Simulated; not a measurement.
# P2H2O6, r2SCAN: a self-consistent calculation at fixed positions

Program: an electronic-structure code (development build), plane waves with its own PAW datasets. The cell is a crystal's, with a point defect. It was generated, and needn't be a real material.

## Input

Lengths are in Å, energies in eV and positions fractional. Keys for the starting density, mixing and convergence are left out.

```yaml
crystal:
  lattice:
    - [5.451913, -0.028273, 0.009688]
    - [-2.750442, 4.732573, -0.007736]
    - [0.009976, -0.003438, 5.598337]
  atoms:
    - { symbol: P, position: [0.322388, 0.661435, 0.318575] }
    - { symbol: P, position: [0.679068, 0.328667, 0.694367] }
    - { symbol: H, position: [0.323273, 0.65904, 0.574527] }
    - { symbol: H, position: [0.698073, 0.35101, 0.446157] }
    - { symbol: O, position: [0.168497, 0.805394, 0.207825] }
    - { symbol: O, position: [0.180389, 0.357299, 0.204327] }
    - { symbol: O, position: [0.627909, 0.817975, 0.217823] }
    - { symbol: O, position: [0.810676, 0.194996, 0.767156] }
    - { symbol: O, position: [0.828217, 0.65003, 0.791719] }
    - { symbol: O, position: [0.346683, 0.188952, 0.779254] }
kpoints:
  mp_grid: { grid: [4, 4, 3], shift: [0.5, 0.0, 0.0] }
magnetization:
  spin_polarized: false
scf:
  occupations: { method: fermi_dirac }
  lower_state_search: "off"
hamiltonian:
  pseudopotentials: { kind: paw }
  xc: r2scan
basis:
  ecutwfc: 500
```

## Result

- Free energy: -4949.3513 eV per cell, -494.9351 eV per atom (its zero depends on the PAW datasets)
- Energy extrapolated to zero smearing: -4949.1725 eV per cell
- Valence electrons: 48
- k-points at the start of the run: 24
- Spin: not polarised

Electrons near each atom are the smooth valence density's integral over a sphere (radii in Å: P 1.39, H 0.66, O 0.95). The spheres may overlap, only waves up to 11 Å⁻¹ are summed, and the values aren't ionic charges.

| Atom | Electrons |
|---|---|
| P 1 | 8.37 |
| P 2 | 9.11 |
| H 3 | 0.73 |
| H 4 | 0.77 |
| O 5 | 5.63 |
| O 6 | 5.59 |
| O 7 | 5.64 |
| O 8 | 6.02 |
| O 9 | 5.54 |
| O 10 | 5.51 |

Long-wave Fourier components of the smooth valence density, as its integral over the cell times exp(-iG·r), in electrons:

| h k l | d, Å | Re | Im |
|---|---|---|---|
| 0 0 1 | 5.598 | 3.04 | 0.48 |
| 1 -1 0 | 4.742 | -2.03 | 0.23 |
| 0 1 0 | 4.718 | -2.34 | -0.10 |
| 1 0 0 | 4.699 | -0.38 | -0.19 |
| 1 -1 1 | 3.625 | 15.2 | -0.47 |
| 1 -1 -1 | 3.612 | -10.3 | -0.46 |
| 0 1 -1 | 3.610 | -12.0 | 0.56 |
| 0 1 1 | 3.606 | 14.8 | 0.70 |
| 1 0 1 | 3.604 | -10.8 | -0.44 |
| 1 0 -1 | 3.595 | 14.8 | -1.03 |
| 0 0 2 | 2.799 | -23.2 | -1.52 |
| 1 -2 0 | 2.737 | -3.49 | 0.11 |
| 2 -1 0 | 2.726 | -3.58 | -3.04 |
| 1 1 0 | 2.712 | -3.71 | 0.41 |

This state isn't known to be the ground state.
